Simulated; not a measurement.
# O2GeTm2, PBEsol: a self-consistent calculation at fixed positions

Program: an electronic-structure code (development build), plane waves with its own PAW datasets. The cell is a known structure type with other elements put in, at an estimated volume. It was generated, and needn't be a real material.

## Input

Lengths are in Å, energies in eV and positions fractional. Keys for the starting density, mixing and convergence are left out.

```yaml
crystal:
  lattice:
    - [0.0, 3.597039, 0.0]
    - [3.597039, 0.0, 0.0]
    - [1.79852, 1.79852, -5.688805]
  atoms:
    - { symbol: O, position: [0.25, 0.75, 0.5] }
    - { symbol: O, position: [0.75, 0.25, 0.5] }
    - { symbol: Ge, position: [0.0, 0.0, 0.0] }
    - { symbol: Tm, position: [0.33933, 0.33933, 0.32134], spin: 2, spin_axis: [1.0, 0.0, 0.0] }
    - { symbol: Tm, position: [0.66067, 0.66067, 0.67866], spin: 2, spin_axis: [-0.5, 0.86602, 0.0] }
kpoints:
  mp_grid: { grid: [5, 5, 3], shift: [0.5, 0.5, 0.0] }
magnetization:
  noncollinear: true
  spin_orbit: false
scf:
  occupations: { method: cold, width: 0.1321 }
hamiltonian:
  pseudopotentials: { kind: paw }
  xc: pbesol
basis:
  ecutwfc: 420
```

## Result

- Free energy: -30971.3392 eV per cell, -6194.2678 eV per atom (its zero depends on the PAW datasets)
- Energy extrapolated to zero smearing: -30971.3417 eV per cell
- Valence electrons: 72
- k-points at the start of the run: 24
- Spin: spinor wavefunctions
- Total spin moment of the cell: about (1.3, 2.2, 0.0) μB

Electrons near each atom are the smooth valence density's integral over a sphere (radii in Å: O 0.95, Ge 1.40, Tm 1.40). The spheres may overlap, only waves up to 11 Å⁻¹ are summed, and the values aren't ionic charges. The spin moments are the program's own, under a smooth weight round each atom that overlaps its neighbours', so an atom can show some of a neighbour's spin and they needn't add up to the total.

| Atom | Electrons | Spin moment (x, y, z), μB |
|---|---|---|
| O 1 | 5.90 | 0.07, 0.12, 0.00 |
| O 2 | 5.90 | 0.07, 0.12, 0.00 |
| Ge 3 | 12.82 | -0.01, -0.01, 0.00 |
| Tm 4 | 21.55 | 1.49, 0.55, 0.00 |
| Tm 5 | 21.55 | -0.27, 1.56, 0.00 |

Long-wave Fourier components of the smooth valence density, as its integral over the cell times exp(-iG·r), in electrons:

| h k l | d, Å | Re | Im |
|---|---|---|---|
| 0 0 1 | 5.689 | -16.3 | 0.00 |
| 0 1 0 | 3.430 | -7.63 | 0.00 |
| 0 1 1 | 3.430 | -7.61 | 0.00 |
| 1 0 0 | 3.430 | -7.63 | 0.00 |
| 1 0 1 | 3.430 | -7.61 | 0.00 |
| 0 0 2 | 2.844 | -0.95 | 0.00 |
| 0 1 2 | 2.610 | 37.5 | 0.00 |
| 0 1 -1 | 2.610 | 37.5 | 0.00 |
| 1 0 2 | 2.610 | 37.5 | 0.00 |
| 1 0 -1 | 2.610 | 37.5 | 0.00 |
| 1 -1 0 | 2.543 | 28.9 | 0.00 |
| 1 1 1 | 2.543 | 28.9 | 0.00 |
| 1 1 2 | 2.322 | 4.02 | 0.00 |
| 1 -1 1 | 2.322 | 4.04 | 0.00 |

This state isn't known to be the ground state. An open f shell has many self-consistent states, and a run often ends in a higher one.
